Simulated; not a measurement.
# P6Be2, PBE: a self-consistent calculation at fixed positions

Program: an electronic-structure code (development build), plane waves with its own PAW datasets. The cell is a known structure type with other elements put in, then strained and with its atoms displaced. It was generated, and needn't be a real material.

## Input

Lengths are in Å, energies in eV and positions fractional. Keys for the starting density, mixing and convergence are left out.

```yaml
crystal:
  lattice:
    - [3.475544, 1.980849, 3.270233]
    - [-3.459841, 1.976739, 3.256198]
    - [0.004292, -4.000699, 3.28942]
  atoms:
    - { symbol: P, position: [0.791666, 0.266168, 0.840794] }
    - { symbol: P, position: [0.799097, 0.809805, 0.223344] }
    - { symbol: P, position: [0.23954, 0.821644, 0.808685] }
    - { symbol: P, position: [0.225893, 0.7421, 0.22254] }
    - { symbol: P, position: [0.72181, 0.182334, 0.199935] }
    - { symbol: P, position: [0.153162, 0.210469, 0.759436] }
    - { symbol: Be, position: [0.272157, 0.298328, 0.237398] }
    - { symbol: Be, position: [0.78133, 0.782642, 0.761972] }
kpoints:
  mp_grid: { grid: [4, 4, 4], shift: [0.0, 0.5, 0.5] }
magnetization:
  spin_polarized: false
scf:
  occupations: { method: fermi_dirac }
  lower_state_search: "off"
hamiltonian:
  pseudopotentials: { kind: paw }
  xc: pbe
basis:
  ecutwfc: 420
```

## Result

- Free energy: -4714.3940 eV per cell, -589.2992 eV per atom (its zero depends on the PAW datasets)
- Energy extrapolated to zero smearing: -4714.3326 eV per cell
- Valence electrons: 34
- k-points at the start of the run: 32
- Spin: not polarised

Electrons near each atom are the smooth valence density's integral over a sphere (radii in Å: P 1.39, Be 1.31). The spheres may overlap, only waves up to 11 Å⁻¹ are summed, and the values aren't ionic charges.

| Atom | Electrons |
|---|---|
| P 1 | 5.49 |
| P 2 | 5.01 |
| P 3 | 4.93 |
| P 4 | 4.75 |
| P 5 | 5.46 |
| P 6 | 5.28 |
| Be 7 | 1.54 |
| Be 8 | 1.48 |

Long-wave Fourier components of the smooth valence density, as its integral over the cell times exp(-iG·r), in electrons:

| h k l | d, Å | Re | Im |
|---|---|---|---|
| 0 0 1 | 5.127 | 5.81 | -0.51 |
| 1 0 0 | 5.119 | 4.13 | 0.33 |
| 0 1 0 | 5.099 | 4.39 | -0.20 |
| 1 0 1 | 3.813 | 3.86 | 2.93 |
| 0 1 1 | 3.801 | 4.49 | -0.56 |
| 1 1 0 | 3.777 | 4.40 | 0.46 |
| 1 -1 0 | 3.468 | -2.98 | 0.67 |
| 1 0 -1 | 3.458 | -2.29 | -0.60 |
| 0 1 -1 | 3.454 | -2.51 | -0.56 |
| 1 1 1 | 3.272 | 8.06 | 0.01 |
| 1 -1 1 | 2.874 | -1.36 | 0.43 |
| 1 -1 -1 | 2.871 | -2.07 | -0.38 |
| 1 1 -1 | 2.853 | -2.86 | -0.03 |
| 0 0 2 | 2.563 | -6.15 | 0.55 |

This state isn't known to be the ground state.
